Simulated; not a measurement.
# KF3Co, r2SCAN with spin-orbit coupling: a self-consistent calculation at fixed positions

Program: an electronic-structure code (development build), plane waves with its own PAW datasets. The cell is strained, with displaced atoms. It was generated, and needn't be a real material.

## Input

Lengths are in Å, energies in eV and positions fractional. Keys for the starting density, mixing and convergence are left out.

```yaml
crystal:
  lattice:
    - [4.082565, -0.076414, 0.093785]
    - [-0.076414, 4.077047, 0.064222]
    - [0.093785, 0.064222, 4.188812]
  atoms:
    - { symbol: K, position: [0.073818, 0.952397, 0.963131] }
    - { symbol: F, position: [0.999367, 0.471027, 0.522456] }
    - { symbol: F, position: [0.467635, 0.990411, 0.509691] }
    - { symbol: F, position: [0.466461, 0.540896, 0.972647] }
    - { symbol: Co, position: [0.5149, 0.477676, 0.560415], spin: 3, spin_axis: [0.02238, 0.01533, 0.99963] }
kpoints:
  mp_grid: { grid: [5, 5, 4], shift: [0.5, 0.0, 0.0] }
magnetization:
  noncollinear: true
  spin_orbit: true
scf:
  occupations: { method: fermi_dirac }
hamiltonian:
  pseudopotentials: { kind: paw_fr }
  xc: r2scan
basis:
  ecutwfc: 500
```

## Result

- Free energy: -9104.7624 eV per cell, -1820.9525 eV per atom (its zero depends on the PAW datasets)
- Energy extrapolated to zero smearing: -9104.7623 eV per cell
- Valence electrons: 47
- k-points at the start of the run: 100
- Spin: spinor wavefunctions
- Total spin moment of the cell: about (0.1, 0.1, 3.0) μB

Electrons near each atom are the smooth valence density's integral over a sphere (radii in Å: K 1.40, F 0.96, Co 1.39). The spheres may overlap, only waves up to 11 Å⁻¹ are summed, and the values aren't ionic charges. The spin moments are the program's own, under a smooth weight round each atom that overlaps its neighbours', so an atom can show some of a neighbour's spin and they needn't add up to the total.

| Atom | Electrons | Spin moment (x, y, z), μB |
|---|---|---|
| K 1 | 7.91 | 0.00, 0.00, 0.00 |
| F 2 | 6.75 | 0.01, 0.00, 0.22 |
| F 3 | 6.76 | 0.01, 0.00, 0.21 |
| F 4 | 6.81 | 0.01, 0.01, 0.32 |
| Co 5 | 16.78 | 0.06, 0.04, 2.64 |

Long-wave Fourier components of the smooth valence density, as its integral over the cell times exp(-iG·r), in electrons:

| h k l | d, Å | Re | Im |
|---|---|---|---|
| 0 0 1 | 4.184 | -13.2 | 9.04 |
| 1 0 0 | 4.077 | -14.2 | -4.09 |
| 0 1 0 | 4.073 | -13.7 | 0.75 |
| 1 0 1 | 2.990 | 10.8 | -7.37 |
| 0 1 1 | 2.967 | 10.8 | 0.29 |
| 1 -1 0 | 2.939 | 9.66 | -3.63 |
| 0 1 -1 | 2.873 | 10.2 | 9.73 |
| 1 0 -1 | 2.855 | 9.80 | 0.75 |
| 1 1 0 | 2.828 | 11.6 | -2.86 |
| 1 -1 1 | 2.416 | 7.60 | 6.15 |
| 1 1 1 | 2.404 | 7.76 | 5.67 |
| 1 -1 -1 | 2.394 | 5.28 | -2.72 |
| 1 1 -1 | 2.286 | 6.85 | -3.91 |
| 0 0 2 | 2.092 | 22.3 | -5.75 |

This state isn't known to be the ground state.
